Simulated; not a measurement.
# OH2, r2SCAN: a self-consistent calculation at fixed positions

Program: an electronic-structure code (development build), plane waves with its own PAW datasets. The system is an isolated atom, molecule or cluster in a periodic box.

## Input

Lengths are in Å, energies in eV and positions fractional. Keys for the starting density, mixing and convergence are left out.

```yaml
crystal:
  lattice:
    - [7.69416, 0.0, 0.0]
    - [0.0, 8.422216, 0.0]
    - [0.0, 0.0, 8.077055]
  atoms:
    - { symbol: O, position: [0.46673197, 0.527687891, 0.555393569] }
    - { symbol: H, position: [0.53326803, 0.57361452, 0.444606431] }
    - { symbol: H, position: [0.5175722, 0.42638548, 0.551718518] }
kpoints:
  mp_grid: { grid: [1, 1, 1], shift: [0.0, 0.0, 0.0] }
magnetization:
  spin_polarized: false
scf:
  occupations: { method: gaussian, width: 0.0114 }
  lower_state_search: "off"
hamiltonian:
  pseudopotentials: { kind: paw }
  xc: r2scan
total_charge: -1
basis:
  ecutwfc: 500
```

## Result

- Free energy: -601.7449 eV per cell, -200.5816 eV per atom (its zero depends on the PAW datasets)
- Energy extrapolated to zero smearing: -601.7417 eV per cell
- Valence electrons: 9
- k-points at the start of the run: 1
- Spin: not polarised

Electrons near each atom are the smooth valence density's integral over a sphere (radii in Å: O 0.95, H 0.66). The spheres may overlap, only waves up to 11 Å⁻¹ are summed, and the values aren't ionic charges.

| Atom | Electrons |
|---|---|
| O 1 | 5.89 |
| H 2 | 0.78 |
| H 3 | 1.14 |

Long-wave Fourier components of the smooth valence density, as its integral over the cell times exp(-iG·r), in electrons:

| h k l | d, Å | Re | Im |
|---|---|---|---|
| 0 1 0 | 8.422 | -7.43 | 1.06 |
| 0 0 1 | 8.077 | -7.19 | 2.01 |
| 1 0 0 | 7.694 | -7.44 | -0.98 |
| 0 1 1 | 5.830 | 6.43 | -2.91 |
| 0 1 -1 | 5.830 | 6.78 | 0.99 |
| 1 1 0 | 5.681 | 7.00 | 0.00 |
| 1 -1 0 | 5.681 | 6.66 | 2.00 |
| 1 0 1 | 5.571 | 7.01 | -0.98 |
| 1 0 -1 | 5.571 | 6.16 | 2.86 |
| 1 1 1 | 4.646 | -6.45 | 1.88 |
| 1 1 -1 | 4.646 | -6.02 | -1.94 |
| 1 -1 1 | 4.646 | -6.50 | -0.07 |
| 1 -1 -1 | 4.646 | -5.37 | -3.53 |
| 0 2 0 | 4.211 | 5.85 | -1.87 |

This state isn't known to be the ground state.
